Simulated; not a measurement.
# Yb4Rh4Al4, r2SCAN: a self-consistent calculation at fixed positions

Program: an electronic-structure code (development build), plane waves with its own PAW datasets. The cell matches entry 8101624 of the Crystallography Open Database, at 1.005 times its volume per atom.

## Input

Lengths are in Å, energies in eV and positions fractional. Keys for the starting density, mixing and convergence are left out.

```yaml
crystal:
  lattice:
    - [6.772281, 0.0, 0.0]
    - [0.0, 4.132885, 0.0]
    - [0.0, 0.0, 7.90617]
  atoms:
    - { symbol: Yb, position: [0.03427, 0.25, 0.67825] }
    - { symbol: Yb, position: [0.46573, 0.75, 0.17825] }
    - { symbol: Yb, position: [0.53427, 0.25, 0.82175] }
    - { symbol: Yb, position: [0.96573, 0.75, 0.32175] }
    - { symbol: Rh, position: [0.2647, 0.25, 0.37582] }
    - { symbol: Rh, position: [0.2353, 0.75, 0.87582] }
    - { symbol: Rh, position: [0.7647, 0.25, 0.12418] }
    - { symbol: Rh, position: [0.7353, 0.75, 0.62418] }
    - { symbol: Al, position: [0.13678, 0.25, 0.05922] }
    - { symbol: Al, position: [0.36322, 0.75, 0.55922] }
    - { symbol: Al, position: [0.63678, 0.25, 0.44078] }
    - { symbol: Al, position: [0.86322, 0.75, 0.94078] }
kpoints:
  mp_grid: { grid: [3, 4, 3], shift: [0.5, 0.0, 0.5] }
magnetization:
  spin_polarized: false
scf:
  occupations: { method: gaussian, width: 0.2174 }
  lower_state_search: standard
hamiltonian:
  pseudopotentials: { kind: paw }
  xc: r2scan
basis:
  ecutwfc: 500
```

## Result

- Free energy: -83056.5333 eV per cell, -6921.3778 eV per atom (its zero depends on the PAW datasets)
- Energy extrapolated to zero smearing: -83056.3601 eV per cell
- Valence electrons: 176
- k-points at the start of the run: 12
- Spin: not polarised

Electrons near each atom are the smooth valence density's integral over a sphere (radii in Å: Yb 1.40, Rh 1.40, Al 1.40). The spheres may overlap, only waves up to 11 Å⁻¹ are summed, and the values aren't ionic charges.

| Atom | Electrons |
|---|---|
| Yb 1 | 22.15 |
| Yb 2 | 22.15 |
| Yb 3 | 22.15 |
| Yb 4 | 22.15 |
| Rh 5 | 16.47 |
| Rh 6 | 16.47 |
| Rh 7 | 16.47 |
| Rh 8 | 16.47 |
| Al 9 | 2.27 |
| Al 10 | 2.27 |
| Al 11 | 2.27 |
| Al 12 | 2.27 |

Long-wave Fourier components of the smooth valence density, as its integral over the cell times exp(-iG·r), in electrons:

| h k l | d, Å | Re | Im |
|---|---|---|---|
| 1 0 1 | 5.143 | -27.0 | 0.00 |
| 1 0 -1 | 5.143 | -27.0 | 0.00 |
| 0 0 2 | 3.953 | -42.8 | 0.00 |
| 0 1 1 | 3.663 | 29.2 | 0.00 |
| 0 1 -1 | 3.663 | -29.2 | 0.00 |
| 1 0 2 | 3.414 | 33.9 | 0.00 |
| 1 0 -2 | 3.414 | -33.9 | 0.00 |
| 2 0 0 | 3.386 | 16.8 | 0.00 |
| 1 1 1 | 3.222 | 36.8 | 0.00 |
| 1 1 -1 | 3.222 | 36.8 | 0.00 |
| 1 -1 1 | 3.222 | -36.8 | 0.00 |
| 1 -1 -1 | 3.222 | -36.8 | 0.00 |
| 2 0 1 | 3.113 | 30.2 | 0.00 |
| 2 0 -1 | 3.113 | -30.2 | 0.00 |

This state isn't known to be the ground state.
